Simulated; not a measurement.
# La3Br3GaLi, PBE: a self-consistent calculation at fixed positions

Program: an electronic-structure code (development build), plane waves with its own PAW datasets. The cell is a crystal's, with a point defect. It was generated, and needn't be a real material.

## Input

Lengths are in Å, energies in eV and positions fractional. Keys for the starting density, mixing and convergence are left out.

```yaml
crystal:
  lattice:
    - [6.189718, 0.000189, 0.148402]
    - [0.000189, 6.413015, -0.103544]
    - [0.148402, -0.103544, 6.342584]
  atoms:
    - { symbol: La, position: [0.479334, 0.522007, 0.979572] }
    - { symbol: La, position: [0.963142, 0.522701, 0.464241] }
    - { symbol: La, position: [0.489229, 0.942617, 0.518032] }
    - { symbol: Br, position: [0.549511, 0.006819, 0.962265] }
    - { symbol: Br, position: [0.010606, 0.492939, 0.986897] }
    - { symbol: Br, position: [0.078311, 0.001815, 0.529515] }
    - { symbol: Ga, position: [0.525743, 0.526751, 0.501297] }
    - { symbol: Li, position: [0.03212, 0.979508, 0.023746] }
kpoints:
  mp_grid: { grid: [3, 3, 3], shift: [0.0, 0.0, 0.5] }
magnetization:
  spin_polarized: false
scf:
  occupations: { method: methfessel_paxton, width: 0.2287 }
  lower_state_search: "off"
hamiltonian:
  pseudopotentials: { kind: paw }
  xc: pbe
basis:
  ecutwfc: 420
```

## Result

- Free energy: -31094.3602 eV per cell, -3886.7950 eV per atom (its zero depends on the PAW datasets)
- Energy extrapolated to zero smearing: -31094.3593 eV per cell
- Valence electrons: 70
- k-points at the start of the run: 14
- Spin: not polarised

Electrons near each atom are the smooth valence density's integral over a sphere (radii in Å: La 1.40, Br 1.40, Ga 1.40, Li 1.40). The spheres may overlap, only waves up to 11 Å⁻¹ are summed, and the values aren't ionic charges.

| Atom | Electrons |
|---|---|
| La 1 | 8.19 |
| La 2 | 8.23 |
| La 3 | 8.37 |
| Br 4 | 6.12 |
| Br 5 | 6.13 |
| Br 6 | 6.21 |
| Ga 7 | 12.18 |
| Li 8 | 2.26 |

Long-wave Fourier components of the smooth valence density, as its integral over the cell times exp(-iG·r), in electrons:

| h k l | d, Å | Re | Im |
|---|---|---|---|
| 0 1 0 | 6.410 | -12.6 | 7.24 |
| 0 0 1 | 6.335 | -12.3 | 2.76 |
| 1 0 0 | 6.185 | -12.8 | 0.39 |
| 0 1 -1 | 4.581 | 1.91 | -6.97 |
| 1 0 1 | 4.534 | 3.56 | -4.19 |
| 1 1 0 | 4.454 | 1.64 | -7.68 |
| 1 -1 0 | 4.448 | 1.87 | 0.23 |
| 0 1 1 | 4.434 | 2.01 | -1.75 |
| 1 0 -1 | 4.324 | 2.68 | 2.49 |
| 1 -1 1 | 3.741 | -4.88 | 4.90 |
| 1 1 1 | 3.663 | -2.79 | 9.61 |
| 1 1 -1 | 3.624 | -3.28 | 8.43 |
| 1 -1 -1 | 3.547 | -3.30 | 3.77 |
| 0 2 0 | 3.205 | 32.0 | -2.49 |

This state isn't known to be the ground state.
